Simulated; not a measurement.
# Lu2Cl2O4H4, PBE: a self-consistent calculation at fixed positions

Program: an electronic-structure code (development build), plane waves with its own PAW datasets. The cell is disordered. It was generated, and needn't be a real material.

## Input

Lengths are in Å, energies in eV and positions fractional. Keys for the starting density, mixing and convergence are left out.

```yaml
crystal:
  lattice:
    - [6.232539, -1.2166, -0.103985]
    - [-0.437415, 4.211813, -0.222781]
    - [-0.290215, 1.421013, 5.594859]
  atoms:
    - { symbol: Lu, position: [0.951237, 0.721932, 0.251949] }
    - { symbol: Lu, position: [0.798874, 0.068212, 0.702708] }
    - { symbol: Cl, position: [0.480154, 0.40419, 0.803274] }
    - { symbol: Cl, position: [0.397354, 0.787797, 0.441206] }
    - { symbol: O, position: [0.298892, 0.842663, 0.984701] }
    - { symbol: O, position: [0.182486, 0.541849, 0.776101] }
    - { symbol: H, position: [0.500177, 0.33875, 0.381318] }
    - { symbol: H, position: [0.205743, 0.177687, 0.922601] }
    - { symbol: O, position: [0.686277, 0.128361, 0.127519] }
    - { symbol: O, position: [0.186002, 0.296094, 0.48025] }
    - { symbol: H, position: [0.297755, 0.943071, 0.69938] }
    - { symbol: H, position: [0.440104, 0.1267, 0.173758] }
kpoints:
  mp_grid: { grid: [3, 5, 3], shift: [0.0, 0.5, 0.0] }
magnetization:
  spin_polarized: false
scf:
  occupations: { method: fermi_dirac }
  lower_state_search: "off"
hamiltonian:
  pseudopotentials: { kind: paw }
  xc: pbe
basis:
  ecutwfc: 420
```

## Result

- Free energy: -33943.4915 eV per cell, -2828.6243 eV per atom (its zero depends on the PAW datasets)
- Energy extrapolated to zero smearing: -33943.4105 eV per cell
- Valence electrons: 92
- k-points at the start of the run: 23
- Spin: not polarised

Electrons near each atom are the smooth valence density's integral over a sphere (radii in Å: Lu 1.40, Cl 1.28, O 0.95, H 0.66). The spheres may overlap, only waves up to 11 Å⁻¹ are summed, and the values aren't ionic charges.

| Atom | Electrons |
|---|---|
| Lu 1 | 22.56 |
| Lu 2 | 22.62 |
| Cl 3 | 6.31 |
| Cl 4 | 6.26 |
| O 5 | 5.41 |
| O 6 | 5.42 |
| H 7 | 0.49 |
| H 8 | 0.49 |
| O 9 | 5.44 |
| O 10 | 5.44 |
| H 11 | 0.43 |
| H 12 | 0.46 |

Long-wave Fourier components of the smooth valence density, as its integral over the cell times exp(-iG·r), in electrons:

| h k l | d, Å | Re | Im |
|---|---|---|---|
| 1 0 0 | 6.067 | 16.2 | 11.3 |
| 0 0 1 | 5.655 | -5.15 | 3.46 |
| 1 0 -1 | 4.262 | -0.09 | 11.1 |
| 1 0 1 | 4.022 | -8.08 | -13.2 |
| 0 1 0 | 3.995 | 12.6 | 8.30 |
| 1 -1 0 | 3.861 | -7.77 | 6.43 |
| 0 1 1 | 3.570 | 23.2 | 13.3 |
| 1 -1 -1 | 3.546 | 28.7 | -9.96 |
| 2 0 0 | 3.033 | -8.11 | 17.0 |
| 0 1 -1 | 3.024 | -22.6 | -5.64 |
| 1 1 0 | 2.981 | 6.40 | 31.0 |
| 1 -1 1 | 2.921 | -38.9 | -10.1 |
| 0 0 2 | 2.828 | -26.5 | -5.52 |
| 2 -1 0 | 2.819 | -3.83 | -8.30 |

This state isn't known to be the ground state.
